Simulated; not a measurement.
# Ca2IP, r2SCAN: a self-consistent calculation at fixed positions

Program: an electronic-structure code (development build), plane waves with its own PAW datasets. The cell matches entry 1538036 of the Crystallography Open Database, at 0.992 times its volume per atom.

## Input

Lengths are in Å, energies in eV and positions fractional. Keys for the starting density, mixing and convergence are left out.

```yaml
crystal:
  lattice:
    - [4.298025, 0.0, 0.0]
    - [-2.149013, 3.7222, 0.0]
    - [-2.149013, 1.240733, 7.37612]
  atoms:
    - { symbol: Ca, position: [0.2297, 0.7703, 0.6891] }
    - { symbol: Ca, position: [0.7703, 0.2297, 0.3109] }
    - { symbol: I, position: [0.0, 0.0, 0.0] }
    - { symbol: P, position: [0.5, 0.5, 0.5] }
kpoints:
  mp_grid: { grid: [5, 5, 3], shift: [0.0, 0.0, 0.0] }
magnetization:
  spin_polarized: false
scf:
  occupations: { method: fermi_dirac }
  lower_state_search: "off"
hamiltonian:
  pseudopotentials: { kind: paw }
  xc: r2scan
basis:
  ecutwfc: 500
```

## Result

- Free energy: -11937.0986 eV per cell, -2984.2746 eV per atom (its zero depends on the PAW datasets)
- Energy extrapolated to zero smearing: -11937.0986 eV per cell
- Valence electrons: 42
- k-points at the start of the run: 24
- Spin: not polarised

Electrons near each atom are the smooth valence density's integral over a sphere (radii in Å: Ca 1.40, I 1.40, P 1.39). The spheres may overlap, only waves up to 11 Å⁻¹ are summed, and the values aren't ionic charges.

| Atom | Electrons |
|---|---|
| Ca 1 | 8.42 |
| Ca 2 | 8.42 |
| I 3 | 15.17 |
| P 4 | 4.59 |

Long-wave Fourier components of the smooth valence density, as its integral over the cell times exp(-iG·r), in electrons:

| h k l | d, Å | Re | Im |
|---|---|---|---|
| 0 0 1 | 7.376 | 4.34 | 0.00 |
| 0 0 2 | 3.688 | 5.31 | 0.00 |
| 0 1 0 | 3.671 | 10.7 | 0.00 |
| 1 0 0 | 3.671 | 10.7 | 0.00 |
| 1 -1 -1 | 3.671 | 10.7 | 0.00 |
| 0 1 1 | 3.528 | 1.90 | 0.00 |
| 1 -1 0 | 3.528 | 1.90 | 0.00 |
| 1 0 -1 | 3.528 | 1.90 | 0.00 |
| 0 1 -1 | 3.088 | 22.3 | 0.00 |
| 1 0 1 | 3.088 | 22.3 | 0.00 |
| 1 -1 -2 | 3.088 | 22.3 | 0.00 |
| 1 0 -2 | 2.849 | 14.5 | 0.00 |
| 0 1 2 | 2.849 | 14.5 | 0.00 |
| 1 -1 1 | 2.849 | 14.5 | 0.00 |

This state isn't known to be the ground state.
